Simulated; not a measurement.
# Fe4Te2O6, r2SCAN: a self-consistent calculation at fixed positions

Program: an electronic-structure code (development build), plane waves with its own PAW datasets. The cell is a known structure type with other elements put in, at an estimated volume. It was generated, and needn't be a real material.

## Input

Lengths are in Å, energies in eV and positions fractional. Keys for the starting density, mixing and convergence are left out.

```yaml
crystal:
  lattice:
    - [5.0381629, 0.0, 0.0]
    - [2.51908095, -4.75937101, 0.0]
    - [1.30932478, 0.0, -13.59790144]
  atoms:
    - { symbol: Fe, position: [0.9587, 0.6794, 0.0651] }
    - { symbol: Fe, position: [0.3619, 0.6794, 0.9349] }
    - { symbol: Fe, position: [0.0413, 0.3206, 0.9349] }
    - { symbol: Fe, position: [0.6381, 0.3206, 0.0651] }
    - { symbol: Te, position: [0.2604, 0.0, 0.1604] }
    - { symbol: Te, position: [0.7396, 0.0, 0.8396] }
    - { symbol: O, position: [0.3334, 0.7004, 0.0815] }
    - { symbol: O, position: [0.9662, 0.7004, 0.9185] }
    - { symbol: O, position: [0.6666, 0.2996, 0.9185] }
    - { symbol: O, position: [0.0338, 0.2996, 0.0815] }
    - { symbol: O, position: [0.6414, 0.0, 0.136] }
    - { symbol: O, position: [0.3586, 0.0, 0.864] }
kpoints:
  mp_grid: { grid: [4, 4, 2], shift: [0.0, 0.0, 0.0] }
magnetization:
  spin_polarized: false
scf:
  occupations: { method: fermi_dirac, width: 0.0781 }
  lower_state_search: "off"
hamiltonian:
  pseudopotentials: { kind: paw }
  xc: r2scan
basis:
  ecutwfc: 500
```

## Result

- Free energy: -35326.8010 eV per cell, -2943.9001 eV per atom (its zero depends on the PAW datasets)
- Energy extrapolated to zero smearing: -35326.6810 eV per cell
- Valence electrons: 132
- k-points at the start of the run: 14
- Spin: not polarised

Electrons near each atom are the smooth valence density's integral over a sphere (radii in Å: Fe 1.40, Te 1.40, O 0.95). The spheres may overlap, only waves up to 11 Å⁻¹ are summed, and the values aren't ionic charges.

| Atom | Electrons |
|---|---|
| Fe 1 | 16.28 |
| Fe 2 | 16.28 |
| Fe 3 | 16.28 |
| Fe 4 | 16.28 |
| Te 5 | 14.87 |
| Te 6 | 14.87 |
| O 7 | 5.87 |
| O 8 | 5.87 |
| O 9 | 5.87 |
| O 10 | 5.87 |
| O 11 | 5.78 |
| O 12 | 5.78 |

Long-wave Fourier components of the smooth valence density, as its integral over the cell times exp(-iG·r), in electrons:

| h k l | d, Å | Re | Im |
|---|---|---|---|
| 0 0 1 | 13.598 | 102 | 0.00 |
| 0 0 2 | 6.799 | 38.6 | 0.00 |
| 0 1 0 | 4.759 | 5.27 | 0.00 |
| 0 0 3 | 4.533 | -13.9 | 0.00 |
| 0 1 1 | 4.492 | -7.23 | 0.00 |
| 0 1 -1 | 4.492 | -7.23 | 0.00 |
| 1 0 0 | 4.437 | 5.48 | 0.00 |
| 1 1 0 | 4.437 | 5.48 | 0.00 |
| 1 0 1 | 4.328 | -1.29 | 0.00 |
| 1 1 1 | 4.328 | -1.29 | 0.00 |
| 1 0 -1 | 4.116 | 15.0 | 0.00 |
| 1 1 -1 | 4.116 | 15.0 | 0.00 |
| 0 1 2 | 3.899 | -29.5 | 0.00 |
| 0 1 -2 | 3.899 | -29.5 | 0.00 |

This state isn't known to be the ground state.
